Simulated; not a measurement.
# LaAg2In, PBE: a self-consistent calculation at fixed positions

Program: an electronic-structure code (development build), plane waves with its own PAW datasets. The cell is disordered. It was generated, and needn't be a real material.

## Input

Lengths are in Å, energies in eV and positions fractional. Keys for the starting density, mixing and convergence are left out.

```yaml
crystal:
  lattice:
    - [4.666213, 0.117022, -0.374325]
    - [-0.257904, 4.13007, -0.254867]
    - [0.232354, -0.715872, 5.26151]
  atoms:
    - { symbol: La, position: [0.597584, 0.990514, 0.268522] }
    - { symbol: Ag, position: [0.003516, 0.070729, 0.828711] }
    - { symbol: Ag, position: [0.084868, 0.534791, 0.441551] }
    - { symbol: In, position: [0.511133, 0.408005, 0.807116] }
kpoints:
  mp_grid: { grid: [4, 5, 4], shift: [0.0, 0.0, 0.5] }
magnetization:
  spin_polarized: false
scf:
  occupations: { method: fermi_dirac }
  lower_state_search: "off"
hamiltonian:
  pseudopotentials: { kind: paw }
  xc: pbe
basis:
  ecutwfc: 420
```

## Result

- Free energy: -27029.1151 eV per cell, -6757.2788 eV per atom (its zero depends on the PAW datasets)
- Energy extrapolated to zero smearing: -27029.0648 eV per cell
- Valence electrons: 62
- k-points at the start of the run: 40
- Spin: not polarised

Electrons near each atom are the smooth valence density's integral over a sphere (radii in Å: La 1.40, Ag 1.40, In 1.40). The spheres may overlap, only waves up to 11 Å⁻¹ are summed, and the values aren't ionic charges.

| Atom | Electrons |
|---|---|
| La 1 | 8.23 |
| Ag 2 | 18.08 |
| Ag 3 | 18.06 |
| In 4 | 11.57 |

Long-wave Fourier components of the smooth valence density, as the integral over the cell of the density times exp(-iG·r), in electrons:

| h k l | d, Å | Re | Im |
|---|---|---|---|
| 0 0 1 | 5.205 | -4.66 | 11.0 |
| 1 0 0 | 4.675 | 13.8 | -3.74 |
| 0 1 0 | 4.061 | -3.03 | -8.01 |
| 0 1 -1 | 3.564 | 4.56 | -11.7 |
| 1 0 -1 | 3.561 | -7.22 | 2.30 |
| 1 0 1 | 3.401 | -7.04 | 10.2 |
| 1 -1 0 | 3.130 | 2.41 | 7.30 |
| 1 1 0 | 3.006 | 5.25 | 8.74 |
| 0 1 1 | 2.931 | 23.5 | -1.75 |
| 1 -1 1 | 2.840 | 21.5 | 19.1 |
| 1 1 -1 | 2.829 | 9.52 | -30.7 |
| 0 0 2 | 2.602 | -5.66 | 21.9 |
| 1 -1 -1 | 2.548 | 13.9 | -22.2 |
| 1 1 1 | 2.424 | 19.0 | 10.1 |

This state isn't known to be the ground state.
